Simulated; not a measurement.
# K2I2, r2SCAN: a self-consistent calculation at fixed positions

Program: an electronic-structure code (development build), plane waves with its own PAW datasets. The cell is strained, with displaced atoms. It was generated, and needn't be a real material.

## Input

Lengths are in Å, energies in eV and positions fractional. Keys for the starting density, mixing and convergence are left out.

```yaml
crystal:
  lattice:
    - [-7.225932, 3.588023, 3.596926]
    - [3.580678, -0.040738, 3.573088]
    - [3.577817, 3.5556, -0.037876]
  atoms:
    - { symbol: K, position: [0.960896, 0.085147, 0.979443] }
    - { symbol: K, position: [0.550822, 0.492628, 0.503305] }
    - { symbol: I, position: [0.250322, 0.760934, 0.681037] }
    - { symbol: I, position: [0.797426, 0.237264, 0.330488] }
kpoints:
  mp_grid: { grid: [2, 4, 4], shift: [0.0, 0.5, 0.0] }
magnetization:
  spin_polarized: false
scf:
  occupations: { method: fermi_dirac }
  lower_state_search: "off"
hamiltonian:
  pseudopotentials: { kind: paw }
  xc: r2scan
basis:
  ecutwfc: 500
```

## Result

- Free energy: -18147.0702 eV per cell, -4536.7676 eV per atom (its zero depends on the PAW datasets)
- Energy extrapolated to zero smearing: -18147.0702 eV per cell
- Valence electrons: 52
- k-points at the start of the run: 16
- Spin: not polarised

Electrons near each atom are the smooth valence density's integral over a sphere (radii in Å: K 1.40, I 1.40). The spheres may overlap, only waves up to 11 Å⁻¹ are summed, and the values aren't ionic charges.

| Atom | Electrons |
|---|---|
| K 1 | 7.87 |
| K 2 | 7.80 |
| I 3 | 15.11 |
| I 4 | 15.21 |

Long-wave Fourier components of the smooth valence density, as its integral over the cell times exp(-iG·r), in electrons:

| h k l | d, Å | Re | Im |
|---|---|---|---|
| 1 0 0 | 8.299 | 4.81 | 3.64 |
| 0 1 0 | 4.335 | 1.08 | -3.61 |
| 0 0 1 | 4.320 | -11.9 | 1.38 |
| 1 -1 -1 | 4.306 | 5.42 | 5.31 |
| 1 -1 0 | 4.160 | -14.3 | 6.08 |
| 1 0 -1 | 4.156 | -11.8 | 1.61 |
| 2 0 0 | 4.149 | -12.7 | 6.46 |
| 0 1 1 | 4.098 | -11.4 | -1.62 |
| 2 -1 -1 | 3.596 | 30.6 | -5.20 |
| 1 1 0 | 3.588 | 34.2 | -6.56 |
| 1 0 1 | 3.574 | 29.5 | -3.37 |
| 2 0 -1 | 3.310 | 4.34 | 4.11 |
| 2 -1 0 | 3.308 | -8.96 | 10.5 |
| 1 1 1 | 3.258 | -10.8 | 2.68 |

This state isn't known to be the ground state.
